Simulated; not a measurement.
# PtAl2, r2SCAN: a self-consistent calculation at fixed positions

Program: an electronic-structure code (development build), plane waves with its own PAW datasets. The cell is strained, with displaced atoms. It was generated, and needn't be a real material.

## Input

Lengths are in Å, energies in eV and positions fractional. Keys for the starting density, mixing and convergence are left out.

```yaml
crystal:
  lattice:
    - [0.009821, 2.812603, 2.853759]
    - [2.873897, 0.002185, 2.861395]
    - [2.877686, 2.824028, -0.001604]
  atoms:
    - { symbol: Pt, position: [0.057913, 0.974952, 0.955672] }
    - { symbol: Al, position: [0.272019, 0.273573, 0.216154] }
    - { symbol: Al, position: [0.709172, 0.730101, 0.789347] }
kpoints:
  mp_grid: { grid: [6, 6, 6], shift: [0.0, 0.0, 0.5] }
magnetization:
  spin_polarized: false
scf:
  occupations: { method: fermi_dirac }
  lower_state_search: "off"
hamiltonian:
  pseudopotentials: { kind: paw }
  xc: r2scan
basis:
  ecutwfc: 500
```

## Result

- Free energy: -13619.3058 eV per cell, -4539.7686 eV per atom (its zero depends on the PAW datasets)
- Energy extrapolated to zero smearing: -13619.2873 eV per cell
- Valence electrons: 24
- k-points at the start of the run: 108
- Spin: not polarised

Electrons near each atom are the smooth valence density's integral over a sphere (radii in Å: Pt 1.40, Al 1.40). The spheres may overlap, only waves up to 11 Å⁻¹ are summed, and the values aren't ionic charges.

| Atom | Electrons |
|---|---|
| Pt 1 | 17.68 |
| Al 2 | 2.69 |
| Al 3 | 2.89 |

Long-wave Fourier components of the smooth valence density, as its integral over the cell times exp(-iG·r), in electrons:

| h k l | d, Å | Re | Im |
|---|---|---|---|
| 0 0 1 | 3.296 | 11.7 | 3.29 |
| 1 1 1 | 3.293 | 11.9 | 0.86 |
| 0 1 0 | 3.290 | 11.4 | 1.89 |
| 1 0 0 | 3.278 | 10.7 | -4.29 |
| 0 1 1 | 2.871 | 8.63 | 4.50 |
| 1 1 0 | 2.858 | 9.44 | -2.20 |
| 1 0 1 | 2.817 | 9.46 | -0.94 |
| 1 2 1 | 2.028 | 6.02 | 1.46 |
| 1 0 -1 | 2.023 | 4.89 | -3.84 |
| 1 1 2 | 2.016 | 5.81 | 2.17 |
| 0 1 -1 | 2.010 | 6.05 | -0.74 |
| 1 -1 0 | 2.006 | 5.14 | -3.15 |
| 2 1 1 | 2.003 | 5.74 | -1.85 |
| 1 2 2 | 1.730 | 4.03 | 2.35 |

This state isn't known to be the ground state.
